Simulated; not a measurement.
# Cd4F8, r2SCAN: a self-consistent calculation at fixed positions

Program: an electronic-structure code (development build), plane waves with its own PAW datasets. The cell is strained, with displaced atoms. It was generated, and needn't be a real material.

## Input

Lengths are in Å, energies in eV and positions fractional. Keys for the starting density, mixing and convergence are left out.

```yaml
crystal:
  lattice:
    - [-2.765821, 0.009326, 2.767859]
    - [2.648454, -5.324817, 2.63184]
    - [2.867608, 5.562622, 2.888298]
  atoms:
    - { symbol: Cd, position: [0.993374, 0.999095, 0.996669] }
    - { symbol: Cd, position: [0.001023, 0.502944, 0.50802] }
    - { symbol: Cd, position: [0.495404, 0.003211, 0.492097] }
    - { symbol: Cd, position: [0.518631, 0.505628, 0.002321] }
    - { symbol: F, position: [0.99037, 0.125941, 0.370929] }
    - { symbol: F, position: [0.019473, 0.610084, 0.878862] }
    - { symbol: F, position: [0.493457, 0.121445, 0.868845] }
    - { symbol: F, position: [0.491221, 0.636253, 0.38393] }
    - { symbol: F, position: [0.007169, 0.368859, 0.121759] }
    - { symbol: F, position: [0.013971, 0.877374, 0.623673] }
    - { symbol: F, position: [0.492007, 0.380144, 0.631489] }
    - { symbol: F, position: [0.484759, 0.870223, 0.125794] }
kpoints:
  mp_grid: { grid: [5, 3, 3], shift: [0.5, 0.5, 0.5] }
magnetization:
  spin_polarized: false
scf:
  occupations: { method: fermi_dirac, width: 0.0128 }
  lower_state_search: "off"
hamiltonian:
  pseudopotentials: { kind: paw }
  xc: r2scan
total_charge: 1
basis:
  ecutwfc: 500
```

## Result

- Free energy: -39561.9911 eV per cell, -3296.8326 eV per atom (its zero depends on the PAW datasets)
- Energy extrapolated to zero smearing: -39561.9870 eV per cell
- Valence electrons: 135
- k-points at the start of the run: 23
- Spin: not polarised

Electrons near each atom are the smooth valence density's integral over a sphere (radii in Å: Cd 1.40, F 0.96). The spheres may overlap, only waves up to 11 Å⁻¹ are summed, and the values aren't ionic charges.

| Atom | Electrons |
|---|---|
| Cd 1 | 18.36 |
| Cd 2 | 18.36 |
| Cd 3 | 18.39 |
| Cd 4 | 18.39 |
| F 5 | 6.66 |
| F 6 | 6.67 |
| F 7 | 6.65 |
| F 8 | 6.66 |
| F 9 | 6.65 |
| F 10 | 6.66 |
| F 11 | 6.66 |
| F 12 | 6.67 |

Long-wave Fourier components of the smooth valence density, as its integral over the cell times exp(-iG·r), in electrons:

| h k l | d, Å | Re | Im |
|---|---|---|---|
| 0 0 1 | 6.526 | 0.06 | 0.57 |
| 0 1 0 | 6.157 | -0.03 | 0.68 |
| 0 1 -1 | 5.436 | -1.06 | 1.79 |
| 1 0 0 | 3.913 | 0.07 | -0.78 |
| 0 1 1 | 3.896 | -0.06 | -1.90 |
| 0 1 -2 | 3.366 | -1.16 | -1.98 |
| 1 0 1 | 3.361 | 1.26 | 3.29 |
| 1 0 -1 | 3.351 | -0.13 | 0.87 |
| 1 -1 0 | 3.306 | -1.46 | 0.23 |
| 1 1 0 | 3.299 | 0.69 | -2.06 |
| 0 0 2 | 3.263 | 56.3 | 0.11 |
| 0 2 -1 | 3.212 | 0.74 | -1.88 |
| 1 -1 1 | 3.183 | 55.6 | 0.46 |
| 1 1 -1 | 3.169 | 55.2 | -1.66 |

This state isn't known to be the ground state.
